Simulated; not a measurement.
# Ba2O6Hg2, a composed functional: a self-consistent calculation at fixed positions

Program: an electronic-structure code (development build), plane waves with its own PAW datasets. The cell is a known structure type with other elements put in, then strained and with its atoms displaced. It was generated, and needn't be a real material.

## Input

Lengths are in Å, energies in eV and positions fractional. Keys for the starting density, mixing and convergence are left out.

```yaml
crystal:
  lattice:
    - [-2.764838, 3.95327, 2.798987]
    - [5.76993, 0.186788, -0.023094]
    - [3.028401, 4.266742, -2.976089]
  atoms:
    - { symbol: Ba, position: [0.242482, 0.987094, 0.256439] }
    - { symbol: Ba, position: [0.756564, 0.001642, 0.750715] }
    - { symbol: O, position: [0.232971, 0.513161, 0.714167] }
    - { symbol: O, position: [0.781087, 0.999704, 0.277672] }
    - { symbol: O, position: [0.773757, 0.491932, 0.286718] }
    - { symbol: O, position: [0.219702, 0.994893, 0.720409] }
    - { symbol: O, position: [0.702953, 0.436575, 0.80671] }
    - { symbol: O, position: [0.307504, 0.554933, 0.190667] }
    - { symbol: Hg, position: [0.483941, 0.487377, 0.503662] }
    - { symbol: Hg, position: [0.00806, 0.511322, 0.987903] }
kpoints:
  mp_grid: { grid: [4, 5, 4], shift: [0.0, 0.0, 0.0] }
magnetization:
  spin_polarized: false
scf:
  occupations: { method: fermi_dirac }
  lower_state_search: "off"
hamiltonian:
  pseudopotentials: { kind: paw }
  xc: { exchange: { rpbe: 0.36, pbe: 0.64 }, correlation: lyp }
basis:
  ecutwfc: 420
```

## Result

- Free energy: -42910.1969 eV per cell, -4291.0197 eV per atom (its zero depends on the PAW datasets)
- Energy extrapolated to zero smearing: -42910.1553 eV per cell
- Valence electrons: 96
- k-points at the start of the run: 42
- Spin: not polarised

Electrons near each atom are the smooth valence density's integral over a sphere (radii in Å: Ba 1.40, O 0.95, Hg 1.40). The spheres may overlap, only waves up to 11 Å⁻¹ are summed, and the values aren't ionic charges.

| Atom | Electrons |
|---|---|
| Ba 1 | 7.46 |
| Ba 2 | 7.46 |
| O 3 | 5.72 |
| O 4 | 5.65 |
| O 5 | 5.66 |
| O 6 | 5.75 |
| O 7 | 5.66 |
| O 8 | 5.68 |
| Hg 9 | 19.14 |
| Hg 10 | 19.16 |

Long-wave Fourier components of the smooth valence density, as its integral over the cell times exp(-iG·r), in electrons:

| h k l | d, Å | Re | Im |
|---|---|---|---|
| 0 1 1 | 4.863 | 0.04 | 0.74 |
| 0 0 1 | 4.806 | -0.81 | 1.60 |
| 1 0 0 | 4.614 | 0.56 | -2.28 |
| 1 -1 0 | 4.578 | -0.67 | 0.02 |
| 1 0 1 | 4.101 | 28.2 | 1.82 |
| 1 -1 -1 | 4.081 | -29.0 | 0.96 |
| 0 1 0 | 4.057 | -28.8 | 0.34 |
| 0 1 2 | 3.009 | -23.2 | -1.39 |
| 1 1 1 | 2.905 | -22.2 | -0.90 |
| 1 -2 -1 | 2.880 | 21.3 | -1.09 |
| 1 0 -1 | 2.874 | 19.2 | 0.09 |
| 1 -1 1 | 2.863 | -21.7 | -1.23 |
| 2 -1 0 | 2.788 | -20.6 | -1.70 |
| 1 1 2 | 2.534 | -0.48 | 0.83 |

This state isn't known to be the ground state.
